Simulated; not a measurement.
# Tl4Pd2Sr2, PBE: a self-consistent calculation at fixed positions

Program: an electronic-structure code (development build), plane waves with its own PAW datasets. The cell is strained, with displaced atoms. It was generated, and needn't be a real material.

## Input

Lengths are in Å, energies in eV and positions fractional. Keys for the starting density, mixing and convergence are left out.

```yaml
crystal:
  lattice:
    - [4.599837, -0.049686, -0.076073]
    - [2.360744, -5.567516, -0.036335]
    - [0.137866, 0.00252, -8.098117]
  atoms:
    - { symbol: Tl, position: [0.154105, 0.693924, 0.46736] }
    - { symbol: Tl, position: [0.801385, 0.254036, 0.954644] }
    - { symbol: Tl, position: [0.842638, 0.290249, 0.553073] }
    - { symbol: Tl, position: [0.10663, 0.736351, 0.06051] }
    - { symbol: Pd, position: [0.260729, 0.435965, 0.745133] }
    - { symbol: Pd, position: [0.718832, 0.538708, 0.258794] }
    - { symbol: Sr, position: [0.403912, 0.155346, 0.241909] }
    - { symbol: Sr, position: [0.54121, 0.877226, 0.760727] }
kpoints:
  mp_grid: { grid: [4, 3, 3], shift: [0.5, 0.0, 0.0] }
magnetization:
  spin_polarized: false
scf:
  occupations: { method: fermi_dirac }
  lower_state_search: "off"
hamiltonian:
  pseudopotentials: { kind: paw }
  xc: pbe
basis:
  ecutwfc: 420
```

## Result

- Free energy: -66813.7274 eV per cell, -8351.7159 eV per atom (its zero depends on the PAW datasets)
- Energy extrapolated to zero smearing: -66813.6719 eV per cell
- Valence electrons: 108
- k-points at the start of the run: 18
- Spin: not polarised

Electrons near each atom are the smooth valence density's integral over a sphere (radii in Å: Tl 1.40, Pd 1.40, Sr 1.40). The spheres may overlap, only waves up to 11 Å⁻¹ are summed, and the values aren't ionic charges.

| Atom | Electrons |
|---|---|
| Tl 1 | 11.37 |
| Tl 2 | 11.37 |
| Tl 3 | 11.37 |
| Tl 4 | 11.33 |
| Pd 5 | 17.28 |
| Pd 6 | 17.25 |
| Sr 7 | 8.06 |
| Sr 8 | 8.04 |

Long-wave Fourier components of the smooth valence density, as its integral over the cell times exp(-iG·r), in electrons:

| h k l | d, Å | Re | Im |
|---|---|---|---|
| 0 0 1 | 8.095 | -0.84 | 0.40 |
| 0 1 0 | 5.542 | -27.7 | -3.75 |
| 0 1 -1 | 4.575 | -4.05 | -2.28 |
| 0 1 1 | 4.570 | 16.6 | 1.57 |
| 1 1 0 | 4.279 | 8.50 | 3.69 |
| 1 0 0 | 4.214 | 5.36 | 0.90 |
| 0 0 2 | 4.047 | -11.0 | -2.43 |
| 1 1 1 | 3.832 | -13.2 | 1.17 |
| 1 0 1 | 3.787 | 13.3 | 2.34 |
| 1 1 -1 | 3.736 | 15.8 | 5.33 |
| 1 0 -1 | 3.691 | -14.9 | 2.82 |
| 0 1 -2 | 3.270 | 12.2 | 2.39 |
| 0 1 2 | 3.267 | 12.9 | 2.47 |
| 1 1 2 | 2.987 | 30.3 | 4.15 |

This state isn't known to be the ground state.
